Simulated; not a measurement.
# RuSrO2, PBE with spin-orbit coupling: a self-consistent calculation at fixed positions

Program: an electronic-structure code (development build), plane waves with its own PAW datasets. The cell is a known structure type with other elements put in, then strained and with its atoms displaced. It was generated, and needn't be a real material.

## Input

Lengths are in Å, energies in eV and positions fractional. Keys for the starting density, mixing and convergence are left out.

```yaml
crystal:
  lattice:
    - [1.671665, 2.825271, 0.031519]
    - [-1.590943, 2.778666, -0.024861]
    - [0.075782, -1.860974, 5.827677]
  atoms:
    - { symbol: Ru, position: [0.495066, 0.47733, 0.504696], spin: 2, spin_axis: [0.01239, -0.30418, 0.95254] }
    - { symbol: Sr, position: [0.990474, 0.012923, 0.021267] }
    - { symbol: O, position: [0.204703, 0.252605, 0.711335] }
    - { symbol: O, position: [0.774247, 0.741265, 0.286325] }
kpoints:
  mp_grid: { grid: [6, 7, 3], shift: [0.0, 0.0, 0.5] }
magnetization:
  noncollinear: true
  spin_orbit: true
scf:
  occupations: { method: fermi_dirac }
hamiltonian:
  pseudopotentials: { kind: paw_fr }
  xc: pbe
basis:
  ecutwfc: 420
```

## Result

- Free energy: -10559.4834 eV per cell, -2639.8708 eV per atom (its zero depends on the PAW datasets)
- Energy extrapolated to zero smearing: -10559.4680 eV per cell
- Valence electrons: 38
- k-points at the start of the run: 126
- Spin: spinor wavefunctions, with every site's spin moment under 0.01 μB

Electrons near each atom are the smooth valence density's integral over a sphere (radii in Å: Ru 1.40, Sr 1.40, O 0.95). The spheres may overlap, only waves up to 11 Å⁻¹ are summed, and the values aren't ionic charges.

| Atom | Electrons |
|---|---|
| Ru 1 | 14.93 |
| Sr 2 | 8.27 |
| O 3 | 5.60 |
| O 4 | 5.65 |

Long-wave Fourier components of the smooth valence density, as its integral over the cell times exp(-iG·r), in electrons:

| h k l | d, Å | Re | Im |
|---|---|---|---|
| 0 0 1 | 5.827 | -8.71 | -0.66 |
| 0 0 2 | 2.914 | 5.76 | -1.86 |
| 1 0 0 | 2.830 | -2.94 | 0.11 |
| 1 1 -1 | 2.765 | -4.13 | -1.31 |
| 0 1 0 | 2.736 | -4.92 | -1.58 |
| 1 0 -1 | 2.688 | 4.42 | 0.82 |
| 0 1 -1 | 2.675 | 4.58 | 1.60 |
| 1 1 0 | 2.669 | 4.44 | 0.72 |
| 1 0 1 | 2.424 | 17.9 | 0.26 |
| 1 1 -2 | 2.357 | 17.4 | 2.99 |
| 0 1 1 | 2.317 | 17.3 | 0.35 |
| 0 1 -2 | 2.209 | -0.63 | -0.85 |
| 1 1 1 | 2.188 | -1.24 | -1.14 |
| 1 0 -2 | 2.178 | -2.46 | 0.35 |

This state isn't known to be the ground state.
